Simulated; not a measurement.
# KRh2P2, BLYP: a self-consistent calculation at fixed positions

Program: an electronic-structure code (development build), plane waves with its own PAW datasets. The cell is strained, with displaced atoms. It was generated, and needn't be a real material.

## Input

Lengths are in Å, energies in eV and positions fractional. Keys for the starting density, mixing and convergence are left out.

```yaml
crystal:
  lattice:
    - [0.039376, 3.928446, 0.012074]
    - [3.804376, 0.039376, -0.020098]
    - [1.955474, 1.963726, -6.566391]
  atoms:
    - { symbol: K, position: [0.027683, 0.991153, 0.00539] }
    - { symbol: Rh, position: [0.753984, 0.213656, 0.504672] }
    - { symbol: Rh, position: [0.221338, 0.718804, 0.508005] }
    - { symbol: P, position: [0.344583, 0.384491, 0.284862] }
    - { symbol: P, position: [0.643783, 0.631387, 0.729565] }
kpoints:
  mp_grid: { grid: [5, 5, 3], shift: [0.5, 0.5, 0.0] }
magnetization:
  spin_polarized: false
scf:
  occupations: { method: fermi_dirac }
  lower_state_search: "off"
hamiltonian:
  pseudopotentials: { kind: paw }
  xc: blyp
basis:
  ecutwfc: 420
```

## Result

- Free energy: -15900.1988 eV per cell, -3180.0398 eV per atom (its zero depends on the PAW datasets)
- Energy extrapolated to zero smearing: -15900.1729 eV per cell
- Valence electrons: 53
- k-points at the start of the run: 38
- Spin: not polarised

Electrons near each atom are the smooth valence density's integral over a sphere (radii in Å: K 1.40, Rh 1.40, P 1.39). The spheres may overlap, only waves up to 11 Å⁻¹ are summed, and the values aren't ionic charges.

| Atom | Electrons |
|---|---|
| K 1 | 7.88 |
| Rh 2 | 16.49 |
| Rh 3 | 16.53 |
| P 4 | 4.78 |
| P 5 | 4.75 |

Long-wave Fourier components of the smooth valence density, as its integral over the cell times exp(-iG·r), in electrons:

| h k l | d, Å | Re | Im |
|---|---|---|---|
| 0 0 1 | 6.562 | -24.3 | 1.02 |
| 1 0 0 | 3.769 | 5.37 | -0.97 |
| 1 0 1 | 3.756 | -0.10 | -1.31 |
| 0 1 1 | 3.664 | 2.39 | 0.28 |
| 0 1 0 | 3.643 | 2.65 | 0.57 |
| 0 0 2 | 3.281 | 24.2 | -1.82 |
| 1 0 -1 | 2.932 | 5.49 | -0.72 |
| 1 0 2 | 2.913 | 9.18 | -1.32 |
| 0 1 2 | 2.885 | 8.47 | -0.36 |
| 0 1 -1 | 2.856 | 7.17 | 0.39 |
| 1 1 1 | 2.761 | -11.6 | -5.83 |
| 1 -1 0 | 2.705 | -12.0 | 1.83 |
| 1 1 2 | 2.548 | 21.7 | 3.11 |
| 1 1 0 | 2.542 | 21.4 | 4.75 |

This state isn't known to be the ground state.
